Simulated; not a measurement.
# Ir2Cl2O2, PBE: a self-consistent calculation at fixed positions

Program: an electronic-structure code (development build), plane waves with its own PAW datasets. The cell is disordered. It was generated, and needn't be a real material.

## Input

Lengths are in Å, energies in eV and positions fractional. Keys for the starting density, mixing and convergence are left out.

```yaml
crystal:
  lattice:
    - [4.2759, 2.727614, 0.152394]
    - [-1.143958, 3.463101, 0.399685]
    - [0.911918, -0.188309, 4.80157]
  atoms:
    - { symbol: Ir, position: [0.331109, 0.383392, 0.893321] }
    - { symbol: Ir, position: [0.949834, 0.136144, 0.616594] }
    - { symbol: Cl, position: [0.582088, 0.774689, 0.551321] }
    - { symbol: Cl, position: [0.723088, 0.916885, 0.091541] }
    - { symbol: O, position: [0.905514, 0.355803, 0.166031] }
    - { symbol: O, position: [0.277808, 0.619536, 0.357043] }
kpoints:
  mp_grid: { grid: [4, 5, 4], shift: [0.0, 0.0, 0.5] }
magnetization:
  spin_polarized: false
scf:
  occupations: { method: fermi_dirac }
  lower_state_search: "off"
hamiltonian:
  pseudopotentials: { kind: paw }
  xc: pbe
basis:
  ecutwfc: 420
```

## Result

- Free energy: -27151.4214 eV per cell, -4525.2369 eV per atom (its zero depends on the PAW datasets)
- Energy extrapolated to zero smearing: -27151.3072 eV per cell
- Valence electrons: 60
- k-points at the start of the run: 40
- Spin: not polarised

Electrons near each atom are the smooth valence density's integral over a sphere (radii in Å: Ir 1.40, Cl 1.28, O 0.95). The spheres may overlap, only waves up to 11 Å⁻¹ are summed, and the values aren't ionic charges.

| Atom | Electrons |
|---|---|
| Ir 1 | 15.48 |
| Ir 2 | 15.48 |
| Cl 3 | 6.26 |
| Cl 4 | 6.24 |
| O 5 | 5.42 |
| O 6 | 5.37 |

Long-wave Fourier components of the smooth valence density, as its integral over the cell times exp(-iG·r), in electrons:

| h k l | d, Å | Re | Im |
|---|---|---|---|
| 1 0 0 | 4.846 | 4.31 | -2.20 |
| 0 0 1 | 4.821 | -0.66 | 7.54 |
| 1 0 1 | 3.747 | -3.19 | -4.52 |
| 0 1 0 | 3.553 | -3.15 | -10.5 |
| 1 1 0 | 3.282 | 5.33 | 3.12 |
| 1 0 -1 | 3.162 | -10.0 | -4.36 |
| 0 1 -1 | 2.902 | -15.7 | -7.89 |
| 1 1 1 | 2.829 | -11.6 | 13.3 |
| 0 1 1 | 2.820 | 0.37 | -1.53 |
| 1 1 -1 | 2.610 | -6.86 | 8.11 |
| 1 -1 0 | 2.575 | 7.21 | 19.7 |
| 2 0 0 | 2.423 | -0.92 | 13.0 |
| 0 0 2 | 2.410 | 2.65 | -3.21 |
| 1 -1 1 | 2.384 | 0.37 | 5.90 |

This state isn't known to be the ground state.
